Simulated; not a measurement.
# KCrF6Rb2, a composed functional: a self-consistent calculation at fixed positions

Program: an electronic-structure code (development build), plane waves with its own PAW datasets. The cell is a known structure type with other elements put in, at an estimated volume. It was generated, and needn't be a real material.

## Input

Lengths are in Å, energies in eV and positions fractional. Keys for the starting density, mixing and convergence are left out.

```yaml
crystal:
  lattice:
    - [0.0, 4.42262769, 4.42262769]
    - [4.42262769, 0.0, 4.42262769]
    - [4.42262769, 4.42262769, 0.0]
  atoms:
    - { symbol: K, position: [0.5, 0.5, 0.5] }
    - { symbol: Cr, position: [0.0, 0.0, 0.0] }
    - { symbol: F, position: [0.785, 0.215, 0.215] }
    - { symbol: F, position: [0.215, 0.785, 0.215] }
    - { symbol: F, position: [0.215, 0.785, 0.785] }
    - { symbol: F, position: [0.785, 0.215, 0.785] }
    - { symbol: F, position: [0.215, 0.215, 0.785] }
    - { symbol: F, position: [0.785, 0.785, 0.215] }
    - { symbol: Rb, position: [0.25, 0.25, 0.25] }
    - { symbol: Rb, position: [0.75, 0.75, 0.75] }
kpoints:
  mp_grid: { grid: [4, 4, 4], shift: [0.0, 0.0, 0.0] }
magnetization:
  spin_polarized: false
scf:
  occupations: { method: methfessel_paxton, width: 0.0113 }
  lower_state_search: "off"
hamiltonian:
  pseudopotentials: { kind: paw }
  xc:
    exchange: { pbe: { weight: 1.0, kappa: 0.792, mu: 0.1258 } }
    correlation: lyp
basis:
  ecutwfc: 420
```

## Result

- Free energy: -16093.7272 eV per cell, -1609.3727 eV per atom (its zero depends on the PAW datasets)
- Energy extrapolated to zero smearing: -16093.7271 eV per cell
- Valence electrons: 83
- k-points at the start of the run: 8
- Spin: not polarised

Electrons near each atom are the smooth valence density's integral over a sphere (radii in Å: K 1.40, Cr 1.40, F 0.96, Rb 1.40). The spheres may overlap, only waves up to 11 Å⁻¹ are summed, and the values aren't ionic charges.

| Atom | Electrons |
|---|---|
| K 1 | 7.92 |
| Cr 2 | 14.50 |
| F 3 | 6.70 |
| F 4 | 6.70 |
| F 5 | 6.70 |
| F 6 | 6.70 |
| F 7 | 6.70 |
| F 8 | 6.70 |
| Rb 9 | 7.42 |
| Rb 10 | 7.42 |

Long-wave Fourier components of the smooth valence density, as its integral over the cell times exp(-iG·r), in electrons:

| h k l | d, Å | Re | Im |
|---|---|---|---|
| 0 1 0 | 5.107 | 13.2 | 0.00 |
| 1 0 0 | 5.107 | 13.2 | 0.00 |
| 1 1 1 | 5.107 | 13.2 | 0.00 |
| 0 0 1 | 5.107 | 13.2 | 0.00 |
| 0 1 1 | 4.423 | 19.7 | 0.00 |
| 1 0 1 | 4.423 | 19.7 | 0.00 |
| 1 1 0 | 4.423 | 19.7 | 0.00 |
| 1 -1 0 | 3.127 | 14.3 | 0.00 |
| 0 1 -1 | 3.127 | 14.3 | 0.00 |
| 1 0 -1 | 3.127 | 14.3 | 0.00 |
| 1 1 2 | 3.127 | 14.3 | 0.00 |
| 1 2 1 | 3.127 | 14.3 | 0.00 |
| 2 1 1 | 3.127 | 14.3 | 0.00 |
| 0 2 1 | 2.667 | 2.20 | 0.00 |

This state isn't known to be the ground state.
